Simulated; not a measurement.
# F8Li4Cs4, a composed functional: a self-consistent calculation at fixed positions

Program: an electronic-structure code (development build), plane waves with its own PAW datasets. The cell is disordered. It was generated, and needn't be a real material.

## Input

Lengths are in Å, energies in eV and positions fractional. Keys for the starting density, mixing and convergence are left out.

```yaml
crystal:
  lattice:
    - [6.12161, -0.054154, -0.400177]
    - [0.379288, 7.364252, 1.513349]
    - [-0.553566, -0.513469, 6.371345]
  atoms:
    - { symbol: F, position: [0.417725, 0.636975, 0.34632] }
    - { symbol: F, position: [0.529679, 0.786287, 0.788942] }
    - { symbol: Li, position: [0.509529, 0.46621, 0.155037] }
    - { symbol: Li, position: [0.79537, 0.157074, 0.328692] }
    - { symbol: Li, position: [0.692236, 0.966327, 0.625149] }
    - { symbol: Li, position: [0.350395, 0.858541, 0.470656] }
    - { symbol: Cs, position: [0.921652, 0.65692, 0.462417] }
    - { symbol: Cs, position: [0.165968, 0.973539, 0.859117] }
    - { symbol: Cs, position: [0.493515, 0.343948, 0.629719] }
    - { symbol: Cs, position: [0.007132, 0.414411, 0.011336] }
    - { symbol: F, position: [0.488788, 0.079135, 0.35783] }
    - { symbol: F, position: [0.623365, 0.764597, 0.036786] }
    - { symbol: F, position: [0.057764, 0.986278, 0.36422] }
    - { symbol: F, position: [0.391311, 0.663887, 0.932807] }
    - { symbol: F, position: [0.603963, 0.046591, 0.911359] }
    - { symbol: F, position: [0.781867, 0.720327, 0.823541] }
kpoints:
  mp_grid: { grid: [3, 3, 3], shift: [0.5, 0.0, 0.5] }
magnetization:
  spin_polarized: false
scf:
  occupations: { method: fermi_dirac, width: 0.0305 }
  lower_state_search: "off"
hamiltonian:
  pseudopotentials: { kind: paw }
  xc: { exchange: slater, correlation: lda }
total_charge: -1
basis:
  ecutwfc: 420
```

## Result

- Free energy: -29167.3642 eV per cell, -1822.9603 eV per atom (its zero depends on the PAW datasets)
- Energy extrapolated to zero smearing: -29167.3448 eV per cell
- Valence electrons: 105
- k-points at the start of the run: 14
- Spin: not polarised

Electrons near each atom are the smooth valence density's integral over a sphere (radii in Å: F 0.96, Li 1.40, Cs 1.40). The spheres may overlap, only waves up to 11 Å⁻¹ are summed, and the values aren't ionic charges.

| Atom | Electrons |
|---|---|
| F 1 | 6.67 |
| F 2 | 6.91 |
| Li 3 | 2.94 |
| Li 4 | 2.91 |
| Li 5 | 3.10 |
| Li 6 | 3.22 |
| Cs 7 | 6.75 |
| Cs 8 | 6.73 |
| Cs 9 | 6.75 |
| Cs 10 | 6.72 |
| F 11 | 6.67 |
| F 12 | 6.78 |
| F 13 | 6.67 |
| F 14 | 6.77 |
| F 15 | 6.65 |
| F 16 | 6.77 |

Long-wave Fourier components of the smooth valence density, as its integral over the cell times exp(-iG·r), in electrons:

| h k l | d, Å | Re | Im |
|---|---|---|---|
| 0 1 0 | 7.468 | 8.22 | 23.9 |
| 0 0 1 | 6.295 | 6.28 | 6.46 |
| 1 0 0 | 6.059 | -21.8 | 5.98 |
| 0 1 1 | 5.134 | -11.5 | 9.40 |
| 1 1 0 | 4.817 | -4.77 | -6.96 |
| 1 0 -1 | 4.747 | 1.59 | 10.3 |
| 1 -1 0 | 4.601 | 2.41 | 8.96 |
| 0 1 -1 | 4.546 | 4.28 | 6.62 |
| 1 -1 -1 | 4.112 | 0.40 | 14.8 |
| 1 0 1 | 4.063 | -11.2 | -0.42 |
| 1 1 -1 | 3.909 | -9.57 | 0.18 |
| 1 1 1 | 3.747 | -7.92 | -20.1 |
| 0 2 0 | 3.734 | -1.06 | -10.4 |
| 1 -1 1 | 3.414 | -2.02 | 17.5 |

This state isn't known to be the ground state.
